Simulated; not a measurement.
# ReSb, r2SCAN: a self-consistent calculation at fixed positions

Program: an electronic-structure code (development build), plane waves with its own PAW datasets. The cell is a known structure type with other elements put in, at an estimated volume. It was generated, and needn't be a real material.

## Input

Lengths are in Å, energies in eV and positions fractional. Keys for the starting density, mixing and convergence are left out.

```yaml
crystal:
  lattice:
    - [0.0, 2.942155, 2.942155]
    - [2.942155, 0.0, 2.942155]
    - [2.942155, 2.942155, 0.0]
  atoms:
    - { symbol: Re, position: [0.0, 0.0, 0.0] }
    - { symbol: Sb, position: [0.25, 0.25, 0.25] }
kpoints:
  mp_grid: { grid: [5, 5, 5], shift: [0.0, 0.0, 0.0] }
magnetization:
  spin_polarized: false
scf:
  occupations: { method: gaussian, width: 0.0214 }
  lower_state_search: "off"
hamiltonian:
  pseudopotentials: { kind: paw }
  xc: r2scan
basis:
  ecutwfc: 500
```

## Result

- Free energy: -17376.9643 eV per cell, -8688.4821 eV per atom (its zero depends on the PAW datasets)
- Energy extrapolated to zero smearing: -17376.9643 eV per cell
- Valence electrons: 30
- k-points at the start of the run: 10
- Spin: not polarised

Electrons near each atom are the smooth valence density's integral over a sphere (radii in Å: Re 1.40, Sb 1.40). The spheres may overlap, only waves up to 11 Å⁻¹ are summed, and the values aren't ionic charges.

| Atom | Electrons |
|---|---|
| Re 1 | 13.78 |
| Sb 2 | 13.55 |

Long-wave Fourier components of the smooth valence density, as its integral over the cell times exp(-iG·r), in electrons:

| h k l | d, Å | Re | Im |
|---|---|---|---|
| 0 0 1 | 3.397 | 9.30 | -9.79 |
| 0 1 0 | 3.397 | 9.30 | -9.79 |
| 1 0 0 | 3.397 | 9.30 | -9.79 |
| 1 1 1 | 3.397 | 9.30 | 9.79 |
| 0 1 1 | 2.942 | -0.61 | 0.00 |
| 1 0 1 | 2.942 | -0.61 | 0.00 |
| 1 1 0 | 2.942 | -0.61 | 0.00 |
| 1 2 1 | 2.080 | 11.1 | 0.00 |
| 2 1 1 | 2.080 | 11.1 | 0.00 |
| 0 1 -1 | 2.080 | 11.1 | 0.00 |
| 1 0 -1 | 2.080 | 11.1 | 0.00 |
| 1 1 2 | 2.080 | 11.1 | 0.00 |
| 1 -1 0 | 2.080 | 11.1 | 0.00 |
| 0 1 2 | 1.774 | 3.56 | 4.93 |

This state isn't known to be the ground state.
